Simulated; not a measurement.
# SnAl2Sr3, PBE: a self-consistent calculation at fixed positions

Program: an electronic-structure code (development build), plane waves with its own PAW datasets. The cell is a crystal's, with a point defect. It was generated, and needn't be a real material.

## Input

Lengths are in Å, energies in eV and positions fractional. Keys for the starting density, mixing and convergence are left out.

```yaml
crystal:
  lattice:
    - [0.034609, -0.021792, 5.097599]
    - [4.606067, 0.006648, 0.031256]
    - [2.300466, 10.191128, -2.576798]
  atoms:
    - { symbol: Sn, position: [0.383546, 0.626503, 0.725264] }
    - { symbol: Al, position: [0.444802, 0.07032, 0.886788] }
    - { symbol: Al, position: [0.528142, 0.950929, 0.127825] }
    - { symbol: Sr, position: [0.020023, 0.49049, 0.997278] }
    - { symbol: Sr, position: [0.175322, 0.868721, 0.373385] }
    - { symbol: Sr, position: [0.790542, 0.21593, 0.621003] }
kpoints:
  mp_grid: { grid: [4, 4, 2], shift: [0.0, 0.5, 0.5] }
magnetization:
  spin_polarized: false
scf:
  occupations: { method: fermi_dirac }
  lower_state_search: "off"
hamiltonian:
  pseudopotentials: { kind: paw }
  xc: pbe
basis:
  ecutwfc: 420
```

## Result

- Free energy: -17732.8290 eV per cell, -2955.4715 eV per atom (its zero depends on the PAW datasets)
- Energy extrapolated to zero smearing: -17732.7582 eV per cell
- Valence electrons: 50
- k-points at the start of the run: 16
- Spin: not polarised

Electrons near each atom are the smooth valence density's integral over a sphere (radii in Å: Sn 1.40, Al 1.40, Sr 1.40). The spheres may overlap, only waves up to 11 Å⁻¹ are summed, and the values aren't ionic charges.

| Atom | Electrons |
|---|---|
| Sn 1 | 12.27 |
| Al 2 | 1.99 |
| Al 3 | 1.85 |
| Sr 4 | 7.97 |
| Sr 5 | 7.94 |
| Sr 6 | 7.97 |

Long-wave Fourier components of the smooth valence density, as its integral over the cell times exp(-iG·r), in electrons:

| h k l | d, Å | Re | Im |
|---|---|---|---|
| 0 0 1 | 10.177 | -2.02 | 12.9 |
| 0 0 2 | 5.088 | -3.35 | -3.36 |
| 1 0 -1 | 4.955 | 3.55 | 8.47 |
| 1 0 0 | 4.934 | 0.27 | -8.09 |
| 0 1 1 | 4.495 | -6.48 | -10.5 |
| 0 1 0 | 4.489 | -5.52 | 5.54 |
| 1 0 -2 | 4.092 | 3.36 | 2.10 |
| 1 0 1 | 4.058 | 1.75 | -8.40 |
| 0 1 2 | 3.816 | -6.09 | -2.93 |
| 0 1 -1 | 3.805 | -7.41 | 8.49 |
| 1 1 0 | 3.441 | 12.7 | -1.92 |
| 1 -1 -1 | 3.394 | 12.1 | 2.56 |
| 0 0 3 | 3.392 | 15.8 | -7.03 |
| 1 1 -1 | 3.263 | -14.0 | -6.98 |

This state isn't known to be the ground state.
